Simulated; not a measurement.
# Ru4Se8, r2SCAN: a self-consistent calculation at fixed positions

Program: an electronic-structure code (development build), plane waves with its own PAW datasets. The cell is a known structure type with other elements put in, at an estimated volume. It was generated, and needn't be a real material.

## Input

Lengths are in Å, energies in eV and positions fractional. Keys for the starting density, mixing and convergence are left out.

```yaml
crystal:
  lattice:
    - [5.928928, 0.0, 0.0]
    - [0.0, 5.928928, 0.0]
    - [0.0, 0.0, 5.928928]
  atoms:
    - { symbol: Ru, position: [0.0, 0.0, 0.0] }
    - { symbol: Ru, position: [0.5, 0.0, 0.5] }
    - { symbol: Ru, position: [0.5, 0.5, 0.0] }
    - { symbol: Ru, position: [0.0, 0.5, 0.5] }
    - { symbol: Se, position: [0.3827, 0.3827, 0.3827] }
    - { symbol: Se, position: [0.1173, 0.6173, 0.8827] }
    - { symbol: Se, position: [0.8827, 0.1173, 0.6173] }
    - { symbol: Se, position: [0.6173, 0.8827, 0.1173] }
    - { symbol: Se, position: [0.6173, 0.6173, 0.6173] }
    - { symbol: Se, position: [0.8827, 0.3827, 0.1173] }
    - { symbol: Se, position: [0.1173, 0.8827, 0.3827] }
    - { symbol: Se, position: [0.3827, 0.1173, 0.8827] }
kpoints:
  mp_grid: { grid: [3, 3, 3], shift: [0.0, 0.0, 0.0] }
magnetization:
  spin_polarized: false
scf:
  occupations: { method: gaussian, width: 0.0305 }
  lower_state_search: "off"
hamiltonian:
  pseudopotentials: { kind: paw }
  xc: r2scan
basis:
  ecutwfc: 500
```

## Result

- Free energy: -67394.0426 eV per cell, -5616.1702 eV per atom (its zero depends on the PAW datasets)
- Energy extrapolated to zero smearing: -67394.0426 eV per cell
- Valence electrons: 192
- k-points at the start of the run: 4
- Spin: not polarised

Electrons near each atom are the smooth valence density's integral over a sphere (radii in Å: Ru 1.40, Se 1.40). The spheres may overlap, only waves up to 11 Å⁻¹ are summed, and the values aren't ionic charges.

| Atom | Electrons |
|---|---|
| Ru 1 | 15.46 |
| Ru 2 | 15.46 |
| Ru 3 | 15.46 |
| Ru 4 | 15.46 |
| Se 5 | 15.28 |
| Se 6 | 15.28 |
| Se 7 | 15.28 |
| Se 8 | 15.28 |
| Se 9 | 15.28 |
| Se 10 | 15.28 |
| Se 11 | 15.28 |
| Se 12 | 15.28 |

Long-wave Fourier components of the smooth valence density, as its integral over the cell times exp(-iG·r), in electrons:

| h k l | d, Å | Re | Im |
|---|---|---|---|
| 1 1 1 | 3.423 | 5.23 | 0.00 |
| 1 1 -1 | 3.423 | 5.23 | 0.00 |
| 1 -1 1 | 3.423 | 5.23 | 0.00 |
| 1 -1 -1 | 3.423 | 5.23 | 0.00 |
| 0 0 2 | 2.965 | 46.7 | 0.00 |
| 0 2 0 | 2.965 | 46.7 | 0.00 |
| 2 0 0 | 2.965 | 46.7 | 0.00 |
| 0 2 1 | 2.651 | 53.2 | 0.00 |
| 0 2 -1 | 2.651 | -53.2 | 0.00 |
| 1 0 2 | 2.651 | 53.2 | 0.00 |
| 1 0 -2 | 2.651 | -53.2 | 0.00 |
| 2 1 0 | 2.651 | 53.2 | 0.00 |
| 2 -1 0 | 2.651 | -53.2 | 0.00 |
| 1 1 2 | 2.421 | -36.8 | 0.00 |

This state isn't known to be the ground state.
